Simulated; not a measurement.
# Sm3Ni8Sn8, a composed functional: a self-consistent calculation at fixed positions

Program: an electronic-structure code (development build), plane waves with its own PAW datasets. The cell is a crystal's, with a point defect. It was generated, and needn't be a real material.

## Input

Lengths are in Å, energies in eV and positions fractional. Keys for the starting density, mixing and convergence are left out.

```yaml
crystal:
  lattice:
    - [2.131999, 6.472299, 4.940613]
    - [6.471762, -2.179621, 4.936609]
    - [2.137571, 2.144524, -4.926185]
  atoms:
    - { symbol: Sm, position: [0.994975, 0.00404, 0.974996] }
    - { symbol: Sm, position: [0.000597, 0.511036, 0.472301] }
    - { symbol: Sm, position: [0.535879, 0.200079, 0.747889] }
    - { symbol: Ni, position: [0.358417, 0.441683, 0.320745] }
    - { symbol: Ni, position: [0.375084, 0.957356, 0.797823] }
    - { symbol: Ni, position: [0.858969, 0.171094, 0.611242] }
    - { symbol: Ni, position: [0.870985, 0.68148, 0.096766] }
    - { symbol: Ni, position: [0.113362, 0.333817, 0.980344] }
    - { symbol: Ni, position: [0.139834, 0.813544, 0.462572] }
    - { symbol: Ni, position: [0.616295, 0.051831, 0.207112] }
    - { symbol: Ni, position: [0.629912, 0.534706, 0.689936] }
    - { symbol: Sn, position: [0.190335, 0.091682, 0.544399] }
    - { symbol: Sn, position: [0.20992, 0.561109, 0.026009] }
    - { symbol: Sn, position: [0.689285, 0.326054, 0.285482] }
    - { symbol: Sn, position: [0.667568, 0.840919, 0.794498] }
    - { symbol: Sn, position: [0.317961, 0.174408, 0.196373] }
    - { symbol: Sn, position: [0.292648, 0.646105, 0.681205] }
    - { symbol: Sn, position: [0.793329, 0.433695, 0.975595] }
    - { symbol: Sn, position: [0.812163, 0.913679, 0.497027] }
kpoints:
  mp_grid: { grid: [3, 3, 4], shift: [0.0, 0.5, 0.0] }
magnetization:
  spin_polarized: false
scf:
  occupations: { method: fermi_dirac }
  lower_state_search: "off"
hamiltonian:
  pseudopotentials: { kind: paw }
  xc: { exchange: { rpw86: 0.54, rpbe: 0.46 }, correlation: pbe }
basis:
  ecutwfc: 420
```

## Result

- Free energy: -120124.2627 eV per cell, -6322.3296 eV per atom (its zero depends on the PAW datasets)
- Energy extrapolated to zero smearing: -120123.1932 eV per cell
- Valence electrons: 304
- k-points at the start of the run: 19
- Spin: not polarised

Electrons near each atom are the smooth valence density's integral over a sphere (radii in Å: Sm 1.40, Ni 1.38, Sn 1.40). The spheres may overlap, only waves up to 11 Å⁻¹ are summed, and the values aren't ionic charges.

| Atom | Electrons |
|---|---|
| Sm 1 | 13.71 |
| Sm 2 | 13.75 |
| Sm 3 | 13.83 |
| Ni 4 | 18.22 |
| Ni 5 | 17.99 |
| Ni 6 | 17.99 |
| Ni 7 | 17.80 |
| Ni 8 | 18.06 |
| Ni 9 | 17.96 |
| Ni 10 | 17.89 |
| Ni 11 | 17.88 |
| Sn 12 | 12.58 |
| Sn 13 | 12.69 |
| Sn 14 | 12.61 |
| Sn 15 | 12.69 |
| Sn 16 | 12.79 |
| Sn 17 | 12.84 |
| Sn 18 | 12.84 |
| Sn 19 | 12.89 |

Long-wave Fourier components of the smooth valence density, as its integral over the cell times exp(-iG·r), in electrons:

| h k l | d, Å | Re | Im |
|---|---|---|---|
| 1 0 0 | 7.916 | 10.2 | 2.30 |
| 0 1 0 | 7.587 | 0.78 | -17.3 |
| 1 1 0 | 6.641 | -5.04 | 21.6 |
| 0 0 1 | 5.495 | -3.06 | 14.6 |
| 0 1 -1 | 5.225 | 4.08 | -23.9 |
| 1 1 -1 | 4.931 | -95.8 | -25.5 |
| 1 -1 0 | 4.768 | -10.1 | -9.44 |
| 1 0 -1 | 4.551 | 8.13 | 15.0 |
| 1 0 1 | 4.477 | -3.87 | -7.53 |
| 2 1 0 | 4.086 | 7.37 | -7.33 |
| 2 0 0 | 3.958 | -34.5 | -6.56 |
| 1 -1 1 | 3.952 | -9.92 | -0.34 |
| 1 2 0 | 3.949 | -16.7 | -0.01 |
| 0 1 1 | 3.942 | -25.2 | 7.04 |

This state isn't known to be the ground state.
